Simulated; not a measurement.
# CsIO3H3CaNi, RPBE: a self-consistent calculation at fixed positions

Program: an electronic-structure code (development build), plane waves with its own PAW datasets. The cell is a stack of two films. It was generated, and needn't be a real material.

## Input

Lengths are in Å, energies in eV and positions fractional. Keys for the starting density, mixing and convergence are left out.

```yaml
crystal:
  lattice:
    - [4.868217, 0.12899, 0.108911]
    - [0.108919, 4.193006, 0.204003]
    - [0.183585, 0.405422, 8.540676]
  atoms:
    - { symbol: Cs, position: [0.184682, 0.591207, 0.451312] }
    - { symbol: I, position: [0.672091, 0.081643, 0.133986] }
    - { symbol: O, position: [0.675816, 0.088619, 0.49168] }
    - { symbol: O, position: [0.278104, 0.10747, 0.126814] }
    - { symbol: O, position: [0.696568, 0.681289, 0.142786] }
    - { symbol: H, position: [0.322287, 0.836993, 0.862286] }
    - { symbol: H, position: [0.05564, 0.365249, 0.728779] }
    - { symbol: H, position: [0.806041, 0.8569, 0.871446] }
    - { symbol: Ca, position: [0.560111, 0.329168, 0.726209] }
    - { symbol: Ni, position: [0.075098, 0.832945, 0.723319] }
kpoints:
  mp_grid: { grid: [4, 4, 2], shift: [0.5, 0.0, 0.0] }
magnetization:
  spin_polarized: false
scf:
  occupations: { method: cold, width: 0.0333 }
  lower_state_search: "off"
hamiltonian:
  pseudopotentials: { kind: paw }
  xc: rpbe
basis:
  ecutwfc: 420
```

## Result

- Free energy: -22616.7017 eV per cell, -2261.6702 eV per atom (its zero depends on the PAW datasets)
- Energy extrapolated to zero smearing: -22616.7012 eV per cell
- Valence electrons: 75
- k-points at the start of the run: 16
- Spin: not polarised

Electrons near each atom are the smooth valence density's integral over a sphere (radii in Å: Cs 1.40, I 1.40, O 0.95, H 0.66, Ca 1.40, Ni 1.38). The spheres may overlap, only waves up to 11 Å⁻¹ are summed, and the values aren't ionic charges.

| Atom | Electrons |
|---|---|
| Cs 1 | 6.76 |
| I 2 | 15.85 |
| O 3 | 5.42 |
| O 4 | 5.58 |
| O 5 | 5.89 |
| H 6 | 0.60 |
| H 7 | 0.61 |
| H 8 | 0.58 |
| Ca 9 | 8.42 |
| Ni 10 | 17.39 |

Long-wave Fourier components of the smooth valence density, as its integral over the cell times exp(-iG·r), in electrons:

| h k l | d, Å | Re | Im |
|---|---|---|---|
| 0 0 1 | 8.506 | 1.87 | 5.35 |
| 1 0 0 | 4.860 | -1.23 | 6.47 |
| 1 0 1 | 4.295 | 5.42 | 21.0 |
| 0 0 2 | 4.253 | -15.6 | -25.0 |
| 0 1 0 | 4.175 | 17.8 | 3.14 |
| 1 0 -1 | 4.149 | -18.2 | -6.67 |
| 0 1 1 | 3.896 | -2.39 | -6.66 |
| 0 1 -1 | 3.615 | 16.6 | 0.48 |
| 1 0 2 | 3.266 | 1.52 | 9.18 |
| 1 1 0 | 3.247 | 10.0 | 23.5 |
| 1 1 1 | 3.140 | -14.3 | 13.2 |
| 1 0 -2 | 3.139 | -15.6 | -0.89 |
| 0 1 2 | 3.130 | -5.89 | -19.5 |
| 1 -1 0 | 3.092 | -7.56 | -13.3 |

This state isn't known to be the ground state.
